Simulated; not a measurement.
# Ni2Cr2O8, r2SCAN: a self-consistent calculation at fixed positions

Program: an electronic-structure code (development build), plane waves with its own PAW datasets. The cell matches entry 1008105 of the Crystallography Open Database, at 1.033 times its volume per atom.

## Input

Lengths are in Å, energies in eV and positions fractional. Keys for the starting density, mixing and convergence are left out.

```yaml
crystal:
  lattice:
    - [2.77204129, 4.15502907, 0.0]
    - [2.77204129, -4.15502907, 0.0]
    - [0.0, 0.0, -6.19412728]
  atoms:
    - { symbol: Ni, position: [0.0, 0.0, 0.0], spin: 2.0 }
    - { symbol: Ni, position: [0.0, 0.0, 0.5], spin: -2.0 }
    - { symbol: Cr, position: [0.35, 0.65, 0.75], spin: 3.0 }
    - { symbol: Cr, position: [0.65, 0.35, 0.25], spin: -3.0 }
    - { symbol: O, position: [0.239, 0.761, 0.964] }
    - { symbol: O, position: [0.761, 0.239, 0.464] }
    - { symbol: O, position: [0.761, 0.239, 0.036] }
    - { symbol: O, position: [0.239, 0.761, 0.536] }
    - { symbol: O, position: [0.737, 0.799, 0.75] }
    - { symbol: O, position: [0.263, 0.201, 0.25] }
    - { symbol: O, position: [0.799, 0.737, 0.25] }
    - { symbol: O, position: [0.201, 0.263, 0.75] }
kpoints:
  mp_grid: { grid: [4, 4, 3], shift: [0.0, 0.0, 0.0] }
magnetization:
  spin_polarized: true
scf:
  occupations: { method: fermi_dirac }
hamiltonian:
  pseudopotentials: { kind: paw }
  xc: r2scan
total_charge: 2
basis:
  ecutwfc: 500
```

## Result

- Free energy: -23014.7267 eV per cell, -1917.8939 eV per atom (its zero depends on the PAW datasets)
- Energy extrapolated to zero smearing: -23014.6533 eV per cell
- Valence electrons: 110
- k-points at the start of the run: 17
- Spin: collinear
- Total spin moment of the cell: about -2.2 μB

Electrons near each atom are the smooth valence density's integral over a sphere (radii in Å: Ni 1.38, Cr 1.40, O 0.95). The spheres may overlap, only waves up to 11 Å⁻¹ are summed, and the values aren't ionic charges. The spin moments are the program's own, from other spheres that don't overlap.

| Atom | Electrons | Spin moment, μB |
|---|---|---|
| Ni 1 | 17.56 | -1.16 |
| Ni 2 | 17.56 | -1.16 |
| Cr 3 | 15.93 | -0.17 |
| Cr 4 | 15.93 | -0.17 |
| O 5 | 5.62 | 0.07 |
| O 6 | 5.62 | 0.07 |
| O 7 | 5.62 | 0.07 |
| O 8 | 5.62 | 0.07 |
| O 9 | 5.59 | 0.08 |
| O 10 | 5.59 | 0.08 |
| O 11 | 5.59 | 0.08 |
| O 12 | 5.59 | 0.08 |

Long-wave Fourier components of the smooth valence density, as its integral over the cell times exp(-iG·r), in electrons:

| h k l | d, Å | Re | Im |
|---|---|---|---|
| 0 1 0 | 4.612 | 21.5 | 0.00 |
| 1 0 0 | 4.612 | 21.5 | 0.00 |
| 1 -1 0 | 4.155 | 22.0 | 0.00 |
| 0 1 1 | 3.699 | -20.4 | 0.00 |
| 0 1 -1 | 3.699 | 20.4 | 0.00 |
| 1 0 1 | 3.699 | 20.4 | 0.00 |
| 1 0 -1 | 3.699 | -20.4 | 0.00 |
| 1 -1 1 | 3.451 | -25.3 | 0.00 |
| 1 -1 -1 | 3.451 | 25.3 | 0.00 |
| 0 0 2 | 3.097 | 6.30 | 0.00 |
| 1 1 0 | 2.772 | 43.1 | 0.00 |
| 0 1 2 | 2.571 | 33.5 | 0.00 |
| 0 1 -2 | 2.571 | 33.5 | 0.00 |
| 1 0 2 | 2.571 | 33.5 | 0.00 |

This state isn't known to be the ground state.
